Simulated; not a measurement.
# TmCl2, r2SCAN +U with spin-orbit coupling: a self-consistent calculation at fixed positions

Program: an electronic-structure code (development build), plane waves with its own PAW datasets. The cell is a known structure type with other elements put in, at an estimated volume. It was generated, and needn't be a real material.

## Input

Lengths are in Å, energies in eV and positions fractional. Keys for the starting density, mixing and convergence are left out.

```yaml
crystal:
  lattice:
    - [0.0, 3.33400275, 3.33400275]
    - [3.33400275, 0.0, 3.33400275]
    - [3.33400275, 3.33400275, 0.0]
  atoms:
    - { symbol: Tm, position: [0.0, 0.0, 0.0] }
    - { symbol: Cl, position: [0.25, 0.25, 0.25] }
    - { symbol: Cl, position: [0.75, 0.75, 0.75] }
kpoints:
  mp_grid: { grid: [5, 5, 5], shift: [0.0, 0.0, 0.0] }
magnetization:
  noncollinear: true
  spin_orbit: true
scf:
  occupations: { method: gaussian, width: 0.0374 }
hamiltonian:
  pseudopotentials: { kind: paw_fr }
  xc: r2scan
  hubbard:
    projectors: all-electron-ortho-atomic
    sites: [{ species: Tm, l: f, u_eff: 6.61 }]
basis:
  ecutwfc: 500
```

## Result

- Free energy: -15071.4236 eV per cell, -5023.8079 eV per atom (its zero depends on the PAW datasets)
- Energy extrapolated to zero smearing: -15071.4135 eV per cell
- Valence electrons: 37
- k-points at the start of the run: 63 (the crystal's symmetry wasn't imposed)
- Spin: spinor wavefunctions, with every site's spin moment under 0.01 μB

Electrons near each atom are the smooth valence density's integral over a sphere (radii in Å: Tm 1.40, Cl 1.28). The spheres may overlap, only waves up to 11 Å⁻¹ are summed, and the values aren't ionic charges.

| Atom | Electrons |
|---|---|
| Tm 1 | 20.87 |
| Cl 2 | 6.30 |
| Cl 3 | 6.30 |

Eigenvalues of the Hubbard occupation matrices (spin and orbital together):

- Tm 1 4f: 0.50 0.50 1.00 1.00 1.00 1.00 1.00 1.00 1.00 1.00 1.00 1.00 1.00 1.00

Long-wave Fourier components of the smooth valence density, as the integral over the cell of the density times exp(-iG·r), in electrons:

| h k l | d, Å | Re | Im |
|---|---|---|---|
| 0 1 0 | 3.850 | 17.9 | 0.00 |
| 1 0 0 | 3.850 | 17.9 | 0.00 |
| 0 0 1 | 3.850 | 17.9 | 0.00 |
| 1 1 1 | 3.850 | 17.9 | 0.00 |
| 1 1 0 | 3.334 | 8.66 | 0.00 |
| 0 1 1 | 3.334 | 8.66 | 0.00 |
| 1 0 1 | 3.334 | 8.66 | 0.00 |
| 1 -1 0 | 2.357 | 18.2 | 0.00 |
| 0 1 -1 | 2.357 | 18.2 | 0.00 |
| 1 0 -1 | 2.357 | 18.2 | 0.00 |
| 1 2 1 | 2.357 | 18.2 | 0.00 |
| 2 1 1 | 2.357 | 18.2 | 0.00 |
| 1 1 2 | 2.357 | 18.2 | 0.00 |
| 0 2 1 | 2.010 | 11.9 | 0.00 |

A later search on this cell and these settings reached a state 729 meV per atom lower, so the state above isn't the ground state. An open f shell has many self-consistent states, and a run often ends in a higher one.
